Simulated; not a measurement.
# Co2Ge2Sc2CaSn3, BLYP: a self-consistent calculation at fixed positions

Program: an electronic-structure code (development build), plane waves with its own PAW datasets. The cell is a stack of two films. It was generated, and needn't be a real material.

## Input

Lengths are in Å, energies in eV and positions fractional. Keys for the starting density, mixing and convergence are left out.

```yaml
crystal:
  lattice:
    - [4.303834, 0.046222, 0.053543]
    - [0.046222, 4.171977, 0.066099]
    - [0.146975, 0.181439, 11.701358]
  atoms:
    - { symbol: Co, position: [0.250692, 0.806745, 0.399562] }
    - { symbol: Co, position: [0.729513, 0.302897, 0.396103] }
    - { symbol: Ge, position: [0.230449, 0.327475, 0.327229] }
    - { symbol: Ge, position: [0.744746, 0.81334, 0.029386] }
    - { symbol: Sc, position: [0.243304, 0.307834, 0.111525] }
    - { symbol: Sc, position: [0.729642, 0.808506, 0.26468] }
    - { symbol: Ca, position: [0.073697, 0.361263, 0.611281] }
    - { symbol: Sn, position: [0.079548, 0.856361, 0.846282] }
    - { symbol: Sn, position: [0.598838, 0.344686, 0.853065] }
    - { symbol: Sn, position: [0.57307, 0.864099, 0.618241] }
kpoints:
  mp_grid: { grid: [4, 4, 2], shift: [0.5, 0.5, 0.5] }
magnetization:
  spin_polarized: false
scf:
  occupations: { method: methfessel_paxton, width: 0.0502 }
  lower_state_search: "off"
hamiltonian:
  pseudopotentials: { kind: paw }
  xc: blyp
basis:
  ecutwfc: 420
```

## Result

- Free energy: -43107.0568 eV per cell, -4310.7057 eV per atom (its zero depends on the PAW datasets)
- Energy extrapolated to zero smearing: -43107.0567 eV per cell
- Valence electrons: 136
- k-points at the start of the run: 16
- Spin: not polarised

Electrons near each atom are the smooth valence density's integral over a sphere (radii in Å: Co 1.39, Ge 1.40, Sc 1.40, Ca 1.40, Sn 1.40). The spheres may overlap, only waves up to 11 Å⁻¹ are summed, and the values aren't ionic charges.

| Atom | Electrons |
|---|---|
| Co 1 | 16.80 |
| Co 2 | 16.74 |
| Ge 3 | 13.62 |
| Ge 4 | 13.03 |
| Sc 5 | 9.48 |
| Sc 6 | 9.69 |
| Ca 7 | 8.61 |
| Sn 8 | 12.40 |
| Sn 9 | 12.32 |
| Sn 10 | 12.34 |

Long-wave Fourier components of the smooth valence density, as its integral over the cell times exp(-iG·r), in electrons:

| h k l | d, Å | Re | Im |
|---|---|---|---|
| 0 0 1 | 11.694 | -14.1 | -14.8 |
| 0 0 2 | 5.847 | 0.93 | 30.9 |
| 1 0 0 | 4.302 | -3.90 | 2.48 |
| 0 1 0 | 4.170 | 2.26 | 2.26 |
| 1 0 1 | 4.070 | -3.80 | 9.10 |
| 1 0 -1 | 4.006 | 9.44 | 10.3 |
| 0 1 1 | 3.967 | -3.44 | 11.3 |
| 0 0 3 | 3.898 | 19.2 | -10.5 |
| 0 1 -1 | 3.890 | 8.78 | 1.44 |
| 1 0 2 | 3.506 | 3.24 | 9.01 |
| 0 1 2 | 3.446 | 9.58 | 2.51 |
| 1 0 -2 | 3.425 | -5.53 | 5.00 |
| 0 1 -2 | 3.346 | -3.21 | 10.4 |
| 1 1 0 | 3.026 | -3.58 | 4.14 |

This state isn't known to be the ground state.
